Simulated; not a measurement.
# K2H2F4, a composed functional: a self-consistent calculation at fixed positions

Program: an electronic-structure code (development build), plane waves with its own PAW datasets. The cell is strained, with displaced atoms. It was generated, and needn't be a real material.

## Input

Lengths are in Å, energies in eV and positions fractional. Keys for the starting density, mixing and convergence are left out.

```yaml
crystal:
  lattice:
    - [-2.866104, 2.770286, 3.294576]
    - [2.844521, -2.922477, 3.40332]
    - [2.785277, 2.841649, -3.42129]
  atoms:
    - { symbol: K, position: [0.2483, 0.24659, 0.997048] }
    - { symbol: K, position: [0.744193, 0.744608, 0.996612] }
    - { symbol: H, position: [0.508072, 0.006547, 0.504151] }
    - { symbol: H, position: [0.003578, 0.494727, 0.502233] }
    - { symbol: F, position: [0.639363, 0.138453, 0.788002] }
    - { symbol: F, position: [0.147506, 0.355076, 0.50384] }
    - { symbol: F, position: [0.354276, 0.858644, 0.210034] }
    - { symbol: F, position: [0.862531, 0.642619, 0.500069] }
kpoints:
  mp_grid: { grid: [3, 3, 3], shift: [0, 0, 0] }
magnetization:
  spin_polarized: false
scf:
  occupations: { method: fermi_dirac }
hamiltonian:
  pseudopotentials: { kind: paw }
  xc:
    exchange: pbe
    correlation: pbe
    exx: { coeff: 0.207, omega: 0.146 }
basis:
  ecutwfc: 420
```

## Result

The hybrid ran on the mesh above. Its free energy and density were then corrected to a 4×4×5 mesh, by adding the change that a PBE run showed between the two meshes.

- Free energy: -6348.7325 eV per cell, -793.5916 eV per atom (its zero depends on the PAW datasets)
- Valence electrons: 48
- k-points at the start of the run: 14
- Spin: not polarised

Electrons near each atom are the smooth valence density's integral over a sphere (radii in Å: K 1.40, H 0.66, F 0.96). The spheres may overlap, only waves up to 11 Å⁻¹ are summed, and the values aren't ionic charges.

| Atom | Electrons |
|---|---|
| K 1 | 7.85 |
| K 2 | 7.85 |
| H 3 | 0.93 |
| H 4 | 0.87 |
| F 5 | 6.81 |
| F 6 | 6.80 |
| F 7 | 6.80 |
| F 8 | 6.79 |

Long-wave Fourier components of the smooth valence density, as its integral over the cell times exp(-iG·r), in electrons:

| h k l | d, Å | Re | Im |
|---|---|---|---|
| 0 1 -1 | 4.397 | 0.15 | 0.17 |
| 1 0 -1 | 4.323 | -0.51 | 0.24 |
| 0 1 0 | 4.292 | 0.16 | -0.01 |
| 1 0 0 | 4.205 | -0.17 | -0.41 |
| 1 -1 0 | 4.031 | 1.72 | -0.27 |
| 0 0 1 | 3.915 | 1.85 | 0.43 |
| 1 1 -1 | 3.346 | 13.3 | -0.24 |
| 1 -1 -1 | 2.814 | 5.67 | -0.19 |
| 1 -1 1 | 2.803 | 5.05 | 0.20 |
| 0 2 -1 | 2.610 | -17.2 | -0.37 |
| 1 1 -2 | 2.591 | -16.8 | -0.06 |
| 2 0 -1 | 2.541 | -17.2 | -0.63 |
| 1 1 0 | 2.499 | -16.9 | -0.11 |
| 1 -2 1 | 2.404 | 14.3 | -0.43 |

This state isn't known to be the ground state.
